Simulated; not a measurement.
# Ga2V2Li2, PBE: a self-consistent calculation at fixed positions

Program: an electronic-structure code (development build), plane waves with its own PAW datasets. The cell is disordered. It was generated, and needn't be a real material.

## Input

Lengths are in Å, energies in eV and positions fractional. Keys for the starting density, mixing and convergence are left out.

```yaml
crystal:
  lattice:
    - [4.037737, 0.594157, -0.787357]
    - [0.298154, 5.16185, 0.199852]
    - [-0.498061, 1.107558, 5.19489]
  atoms:
    - { symbol: Ga, position: [0.027515, 0.997878, 0.527545] }
    - { symbol: Ga, position: [0.871372, 0.658131, 0.207765] }
    - { symbol: V, position: [0.731039, 0.60926, 0.669883] }
    - { symbol: V, position: [0.580422, 0.107724, 0.788289] }
    - { symbol: Li, position: [0.354774, 0.49621, 0.035758] }
    - { symbol: Li, position: [0.216349, 0.010736, 0.124813] }
kpoints:
  mp_grid: { grid: [5, 4, 4], shift: [0.0, 0.5, 0.5] }
magnetization:
  spin_polarized: false
scf:
  occupations: { method: fermi_dirac }
  lower_state_search: "off"
hamiltonian:
  pseudopotentials: { kind: paw }
  xc: pbe
basis:
  ecutwfc: 420
```

## Result

- Free energy: -13797.6969 eV per cell, -2299.6162 eV per atom (its zero depends on the PAW datasets)
- Energy extrapolated to zero smearing: -13797.5737 eV per cell
- Valence electrons: 58
- k-points at the start of the run: 40
- Spin: not polarised

Electrons near each atom are the smooth valence density's integral over a sphere (radii in Å: Ga 1.40, V 1.40, Li 1.40). The spheres may overlap, only waves up to 11 Å⁻¹ are summed, and the values aren't ionic charges.

| Atom | Electrons |
|---|---|
| Ga 1 | 12.03 |
| Ga 2 | 12.05 |
| V 3 | 11.89 |
| V 4 | 11.96 |
| Li 5 | 2.91 |
| Li 6 | 2.93 |

Long-wave Fourier components of the smooth valence density, as its integral over the cell times exp(-iG·r), in electrons:

| h k l | d, Å | Re | Im |
|---|---|---|---|
| 0 0 1 | 4.932 | -6.65 | 8.91 |
| 0 1 0 | 4.843 | 5.10 | 9.33 |
| 0 1 1 | 4.133 | 2.02 | 4.57 |
| 1 0 0 | 3.885 | 6.69 | 16.3 |
| 1 0 -1 | 3.640 | -3.04 | 11.1 |
| 1 1 0 | 3.521 | -6.93 | 0.60 |
| 0 1 -1 | 3.030 | -13.9 | -8.20 |
| 1 1 -1 | 2.948 | -7.89 | 4.35 |
| 1 -1 -1 | 2.873 | -8.37 | 5.55 |
| 1 1 1 | 2.790 | -8.52 | 9.54 |
| 1 -1 0 | 2.700 | 9.94 | -16.7 |
| 1 0 1 | 2.679 | -14.1 | -13.7 |
| 0 1 2 | 2.526 | 17.3 | 1.49 |
| 0 2 1 | 2.490 | -0.95 | 5.23 |

This state isn't known to be the ground state.
